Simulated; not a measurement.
# LiSi3Pd, a composed functional: a self-consistent calculation at fixed positions

Program: an electronic-structure code (development build), plane waves with its own PAW datasets. The cell is strained, with displaced atoms. It was generated, and needn't be a real material.

## Input

Lengths are in Å, energies in eV and positions fractional. Keys for the starting density, mixing and convergence are left out.

```yaml
crystal:
  lattice:
    - [0.042032, 4.044575, 0.027103]
    - [4.156683, 0.042032, -0.051516]
    - [2.164846, 2.008849, -5.14795]
  atoms:
    - { symbol: Li, position: [0.631377, 0.596282, 0.750008] }
    - { symbol: Si, position: [0.745813, 0.264698, 0.489479] }
    - { symbol: Si, position: [0.258331, 0.764874, 0.49011] }
    - { symbol: Pd, position: [0.983798, 0.996724, 0.014047] }
    - { symbol: Si, position: [0.38553, 0.386189, 0.218292] }
kpoints:
  mp_grid: { grid: [3, 3, 2], shift: [0, 0, 0] }
magnetization:
  spin_polarized: false
scf:
  occupations: { method: fermi_dirac }
hamiltonian:
  pseudopotentials: { kind: paw }
  xc:
    exchange: pbe
    correlation: pbe
    exx: { coeff: 0.289, omega: 0.192 }
basis:
  ecutwfc: 420
```

## Result

The hybrid ran on the mesh above. Its free energy and density were then corrected to a 5×5×4 mesh, by adding the change that a PBE run showed between the two meshes.

- Free energy: -9087.1580 eV per cell, -1817.4316 eV per atom (its zero depends on the PAW datasets)
- Valence electrons: 33
- k-points at the start of the run: 10
- Spin: not polarised

Electrons near each atom are the smooth valence density's integral over a sphere (radii in Å: Li 1.40, Si 1.40, Pd 1.40). The spheres may overlap, only waves up to 11 Å⁻¹ are summed, and the values aren't ionic charges.

| Atom | Electrons |
|---|---|
| Li 1 | 3.22 |
| Si 2 | 3.19 |
| Si 3 | 3.15 |
| Pd 4 | 17.03 |
| Si 5 | 3.35 |

Long-wave Fourier components of the smooth valence density, as its integral over the cell times exp(-iG·r), in electrons:

| h k l | d, Å | Re | Im |
|---|---|---|---|
| 0 0 1 | 5.134 | 10.8 | -1.74 |
| 0 1 1 | 3.886 | 11.1 | -1.61 |
| 0 1 0 | 3.818 | 10.5 | 0.32 |
| 1 0 0 | 3.780 | 10.6 | 1.82 |
| 1 0 1 | 3.745 | 10.7 | -0.22 |
| 1 1 1 | 2.928 | 12.4 | 0.82 |
| 1 -1 0 | 2.868 | 12.2 | 0.36 |
| 0 1 2 | 2.675 | 12.3 | -2.04 |
| 1 0 -1 | 2.631 | 11.9 | 2.63 |
| 0 1 -1 | 2.610 | 11.7 | 2.09 |
| 1 0 2 | 2.595 | 11.7 | -1.55 |
| 0 0 2 | 2.567 | 8.98 | -1.83 |
| 1 1 2 | 2.552 | 11.1 | 0.58 |
| 1 1 0 | 2.535 | 11.3 | 0.01 |

This state isn't known to be the ground state.
